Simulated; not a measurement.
# Cl4Se8Si4, PBE: a self-consistent calculation at fixed positions

Program: an electronic-structure code (development build), plane waves with its own PAW datasets. The cell is a known structure type with other elements put in, then strained and with its atoms displaced. It was generated, and needn't be a real material.

## Input

Lengths are in Å, energies in eV and positions fractional. Keys for the starting density, mixing and convergence are left out.

```yaml
crystal:
  lattice:
    - [7.017311, -0.045542, 0.166261]
    - [-0.054908, 8.250246, 0.183439]
    - [0.159033, 0.145536, 6.459437]
  atoms:
    - { symbol: Cl, position: [0.436013, 0.891262, 0.100733] }
    - { symbol: Cl, position: [0.591821, 0.128807, 0.601553] }
    - { symbol: Cl, position: [0.084368, 0.388542, 0.605938] }
    - { symbol: Cl, position: [0.899982, 0.61683, 0.131956] }
    - { symbol: Se, position: [0.895213, 0.633902, 0.500528] }
    - { symbol: Se, position: [0.099814, 0.356602, 0.015612] }
    - { symbol: Se, position: [0.600933, 0.128433, 0.996482] }
    - { symbol: Se, position: [0.392649, 0.862645, 0.505289] }
    - { symbol: Se, position: [0.061952, 0.888854, 0.97902] }
    - { symbol: Se, position: [0.935511, 0.130268, 0.494557] }
    - { symbol: Se, position: [0.432813, 0.376213, 0.487883] }
    - { symbol: Se, position: [0.575717, 0.632776, 0.996977] }
    - { symbol: Si, position: [0.068016, 0.874274, 0.614379] }
    - { symbol: Si, position: [0.913447, 0.121121, 0.138383] }
    - { symbol: Si, position: [0.427269, 0.376418, 0.129982] }
    - { symbol: Si, position: [0.565191, 0.618265, 0.619995] }
kpoints:
  mp_grid: { grid: [3, 3, 3], shift: [0.0, 0.0, 0.5] }
magnetization:
  spin_polarized: false
scf:
  occupations: { method: fermi_dirac }
  lower_state_search: "off"
hamiltonian:
  pseudopotentials: { kind: paw }
  xc: pbe
basis:
  ecutwfc: 420
```

## Result

- Free energy: -50606.1182 eV per cell, -3162.8824 eV per atom (its zero depends on the PAW datasets)
- Energy extrapolated to zero smearing: -50605.9466 eV per cell
- Valence electrons: 172
- k-points at the start of the run: 14
- Spin: not polarised

Electrons near each atom are the smooth valence density's integral over a sphere (radii in Å: Cl 1.28, Se 1.40, Si 1.40). The spheres may overlap, only waves up to 11 Å⁻¹ are summed, and the values aren't ionic charges.

| Atom | Electrons |
|---|---|
| Cl 1 | 6.29 |
| Cl 2 | 6.30 |
| Cl 3 | 6.29 |
| Cl 4 | 6.29 |
| Se 5 | 15.02 |
| Se 6 | 14.98 |
| Se 7 | 15.00 |
| Se 8 | 15.02 |
| Se 9 | 15.03 |
| Se 10 | 15.07 |
| Se 11 | 15.10 |
| Se 12 | 14.99 |
| Si 13 | 3.33 |
| Si 14 | 3.35 |
| Si 15 | 3.28 |
| Si 16 | 3.27 |

Long-wave Fourier components of the smooth valence density, as its integral over the cell times exp(-iG·r), in electrons:

| h k l | d, Å | Re | Im |
|---|---|---|---|
| 0 1 0 | 8.243 | 1.48 | -1.17 |
| 1 0 0 | 7.011 | 0.24 | 2.36 |
| 0 0 1 | 6.449 | -1.22 | -1.10 |
| 1 -1 0 | 5.380 | 0.81 | 1.23 |
| 1 1 0 | 5.302 | -2.71 | -2.60 |
| 0 1 1 | 5.195 | 4.48 | 6.66 |
| 0 1 -1 | 4.971 | 2.84 | 0.71 |
| 1 0 1 | 4.866 | -0.13 | 2.03 |
| 1 0 -1 | 4.635 | -1.74 | 1.75 |
| 1 1 1 | 4.235 | -5.16 | 3.15 |
| 1 -1 1 | 4.147 | 2.09 | 2.26 |
| 0 2 0 | 4.122 | -4.16 | -0.46 |
| 1 -1 -1 | 4.115 | 2.68 | 4.38 |
| 1 1 -1 | 3.969 | -0.33 | -3.24 |

This state isn't known to be the ground state.
